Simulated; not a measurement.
# Br6Ag2Rb2, r2SCAN: a self-consistent calculation at fixed positions

Program: an electronic-structure code (development build), plane waves with its own PAW datasets. The cell is a known structure type with other elements put in, then strained and with its atoms displaced. It was generated, and needn't be a real material.

## Input

Lengths are in Å, energies in eV and positions fractional. Keys for the starting density, mixing and convergence are left out.

```yaml
crystal:
  lattice:
    - [0.017311, 7.209594, -0.025862]
    - [3.167866, -3.616856, 5.381164]
    - [5.296865, 3.637218, -5.335308]
  atoms:
    - { symbol: Br, position: [0.305736, 0.235323, 0.647497] }
    - { symbol: Br, position: [0.721568, 0.764784, 0.371627] }
    - { symbol: Ag, position: [0.001296, 0.026353, 0.048207] }
    - { symbol: Rb, position: [0.778447, 0.295665, 0.732626] }
    - { symbol: Rb, position: [0.201764, 0.7174, 0.279203] }
    - { symbol: Ag, position: [0.516151, 0.50185, 0.489742] }
    - { symbol: Br, position: [0.275622, 0.278039, 0.177611] }
    - { symbol: Br, position: [0.1573, 0.71582, 0.841377] }
    - { symbol: Br, position: [0.730689, 0.779784, 0.83071] }
    - { symbol: Br, position: [0.793144, 0.255532, 0.151901] }
kpoints:
  mp_grid: { grid: [3, 3, 3], shift: [0.5, 0.5, 0.0] }
magnetization:
  spin_polarized: false
scf:
  occupations: { method: fermi_dirac }
  lower_state_search: "off"
hamiltonian:
  pseudopotentials: { kind: paw }
  xc: r2scan
basis:
  ecutwfc: 500
```

## Result

- Free energy: -38528.4100 eV per cell, -3852.8410 eV per atom (its zero depends on the PAW datasets)
- Energy extrapolated to zero smearing: -38528.3899 eV per cell
- Valence electrons: 98
- k-points at the start of the run: 14
- Spin: not polarised

Electrons near each atom are the smooth valence density's integral over a sphere (radii in Å: Br 1.40, Ag 1.40, Rb 1.40). The spheres may overlap, only waves up to 11 Å⁻¹ are summed, and the values aren't ionic charges.

| Atom | Electrons |
|---|---|
| Br 1 | 6.25 |
| Br 2 | 6.61 |
| Ag 3 | 18.20 |
| Rb 4 | 7.46 |
| Rb 5 | 7.46 |
| Ag 6 | 18.56 |
| Br 7 | 6.26 |
| Br 8 | 6.07 |
| Br 9 | 6.02 |
| Br 10 | 6.11 |

Long-wave Fourier components of the smooth valence density, as its integral over the cell times exp(-iG·r), in electrons:

| h k l | d, Å | Re | Im |
|---|---|---|---|
| 0 0 1 | 7.261 | 1.60 | -5.67 |
| 0 1 0 | 6.037 | -3.99 | -2.53 |
| 1 -1 1 | 6.000 | -1.55 | -1.04 |
| 1 0 0 | 5.959 | 3.45 | 2.75 |
| 1 0 1 | 5.455 | 28.7 | -5.08 |
| 1 -1 0 | 5.438 | 29.6 | -0.14 |
| 0 1 -1 | 5.351 | 28.8 | -0.37 |
| 0 1 1 | 4.157 | 30.3 | -6.45 |
| 1 -1 2 | 4.094 | 34.5 | -4.76 |
| 1 0 -1 | 4.060 | 36.9 | 2.45 |
| 0 0 2 | 3.631 | 7.33 | -5.16 |
| 1 -2 1 | 3.607 | 29.8 | 4.45 |
| 2 -1 1 | 3.605 | 30.5 | -7.08 |
| 1 0 2 | 3.604 | -9.48 | -5.69 |

This state isn't known to be the ground state.
